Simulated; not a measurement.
# Ni4Er2, a composed functional: a self-consistent calculation at fixed positions

Program: an electronic-structure code (development build), plane waves with its own PAW datasets. The cell is a known structure type with other elements put in, then strained and with its atoms displaced. It was generated, and needn't be a real material.

## Input

Lengths are in Å, energies in eV and positions fractional. Keys for the starting density, mixing and convergence are left out.

```yaml
crystal:
  lattice:
    - [0.071347, 3.598232, 3.446925]
    - [3.53454, 0.047184, 3.471088]
    - [3.578191, 3.666047, 0.003533]
  atoms:
    - { symbol: Ni, position: [0.610316, 0.644197, 0.611098] }
    - { symbol: Ni, position: [0.110125, 0.62914, 0.628938] }
    - { symbol: Ni, position: [0.658633, 0.619564, 0.10483] }
    - { symbol: Ni, position: [0.597008, 0.137431, 0.639763] }
    - { symbol: Er, position: [0.999066, 0.015595, 0.991355] }
    - { symbol: Er, position: [0.240365, 0.256246, 0.27147] }
kpoints:
  mp_grid: { grid: [5, 5, 5], shift: [0.0, 0.0, 0.0] }
magnetization:
  spin_polarized: false
scf:
  occupations: { method: tetrahedron }
  lower_state_search: "off"
hamiltonian:
  pseudopotentials: { kind: paw }
  xc:
    exchange: { pbe: { weight: 1.0, kappa: 1.14, mu: 0.2017 } }
    correlation: pbe
basis:
  ecutwfc: 420
```

## Result

- Free energy: -47479.6555 eV per cell, -7913.2759 eV per atom (its zero depends on the PAW datasets)
- Valence electrons: 116
- k-points at the start of the run: 63
- Spin: not polarised

Electrons near each atom are the smooth valence density's integral over a sphere (radii in Å: Ni 1.38, Er 1.40). The spheres may overlap, only waves up to 11 Å⁻¹ are summed, and the values aren't ionic charges.

| Atom | Electrons |
|---|---|
| Ni 1 | 17.86 |
| Ni 2 | 17.90 |
| Ni 3 | 17.86 |
| Ni 4 | 17.86 |
| Er 5 | 20.20 |
| Er 6 | 20.18 |

Long-wave Fourier components of the smooth valence density, as its integral over the cell times exp(-iG·r), in electrons:

| h k l | d, Å | Re | Im |
|---|---|---|---|
| 1 1 1 | 4.119 | -3.25 | -4.63 |
| 0 0 1 | 4.112 | -5.18 | 7.33 |
| 0 1 0 | 4.048 | -4.89 | 3.20 |
| 1 0 0 | 4.011 | -2.74 | 4.68 |
| 1 0 1 | 3.607 | 4.13 | 2.38 |
| 0 1 1 | 3.519 | -0.86 | 1.70 |
| 1 1 0 | 3.457 | -5.45 | -1.67 |
| 1 1 2 | 2.561 | 25.6 | -6.62 |
| 0 1 -1 | 2.503 | 25.0 | -2.31 |
| 2 1 1 | 2.488 | 24.9 | -5.56 |
| 1 -1 0 | 2.479 | 24.9 | -2.36 |
| 1 2 1 | 2.476 | 25.0 | -1.97 |
| 1 0 -1 | 2.456 | 25.1 | 7.72 |
| 1 0 2 | 2.183 | 27.1 | 29.9 |

This state isn't known to be the ground state.
